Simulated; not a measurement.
# TaV, PBEsol: a self-consistent calculation at fixed positions

Program: an electronic-structure code (development build), plane waves with its own PAW datasets. The cell is a known structure type with other elements put in, at an estimated volume. It was generated, and needn't be a real material.

## Input

Lengths are in Å, energies in eV and positions fractional. Keys for the starting density, mixing and convergence are left out.

```yaml
crystal:
  lattice:
    - [2.987521, 0.0, 0.0]
    - [0.0, 2.987521, 0.0]
    - [0.0, 0.0, 2.987521]
  atoms:
    - { symbol: Ta, position: [0.0, 0.0, 0.0] }
    - { symbol: V, position: [0.5, 0.5, 0.5] }
kpoints:
  mp_grid: { grid: [6, 6, 6], shift: [0.5, 0.5, 0.5] }
magnetization:
  spin_polarized: false
scf:
  occupations: { method: gaussian, width: 0.1158 }
  lower_state_search: "off"
hamiltonian:
  pseudopotentials: { kind: paw }
  xc: pbesol
basis:
  ecutwfc: 420
```

## Result

- Free energy: -12691.3336 eV per cell, -6345.6668 eV per atom (its zero depends on the PAW datasets)
- Energy extrapolated to zero smearing: -12691.3222 eV per cell
- Valence electrons: 26
- k-points at the start of the run: 10
- Spin: not polarised

Electrons near each atom are the smooth valence density's integral over a sphere (radii in Å: Ta 1.40, V 1.40). The spheres may overlap, only waves up to 11 Å⁻¹ are summed, and the values aren't ionic charges.

| Atom | Electrons |
|---|---|
| Ta 1 | 11.85 |
| V 2 | 13.02 |

Long-wave Fourier components of the smooth valence density, as its integral over the cell times exp(-iG·r), in electrons:

| h k l | d, Å | Re | Im |
|---|---|---|---|
| 0 0 1 | 2.987 | -1.77 | 0.00 |
| 0 1 0 | 2.987 | -1.77 | 0.00 |
| 1 0 0 | 2.987 | -1.77 | 0.00 |
| 0 1 1 | 2.112 | 9.88 | 0.00 |
| 0 1 -1 | 2.112 | 9.88 | 0.00 |
| 1 0 1 | 2.112 | 9.88 | 0.00 |
| 1 0 -1 | 2.112 | 9.88 | 0.00 |
| 1 1 0 | 2.112 | 9.88 | 0.00 |
| 1 -1 0 | 2.112 | 9.88 | 0.00 |
| 1 1 1 | 1.725 | -2.24 | 0.00 |
| 1 1 -1 | 1.725 | -2.24 | 0.00 |
| 1 -1 1 | 1.725 | -2.24 | 0.00 |
| 1 -1 -1 | 1.725 | -2.24 | 0.00 |
| 0 0 2 | 1.494 | 5.22 | 0.00 |

This state isn't known to be the ground state.
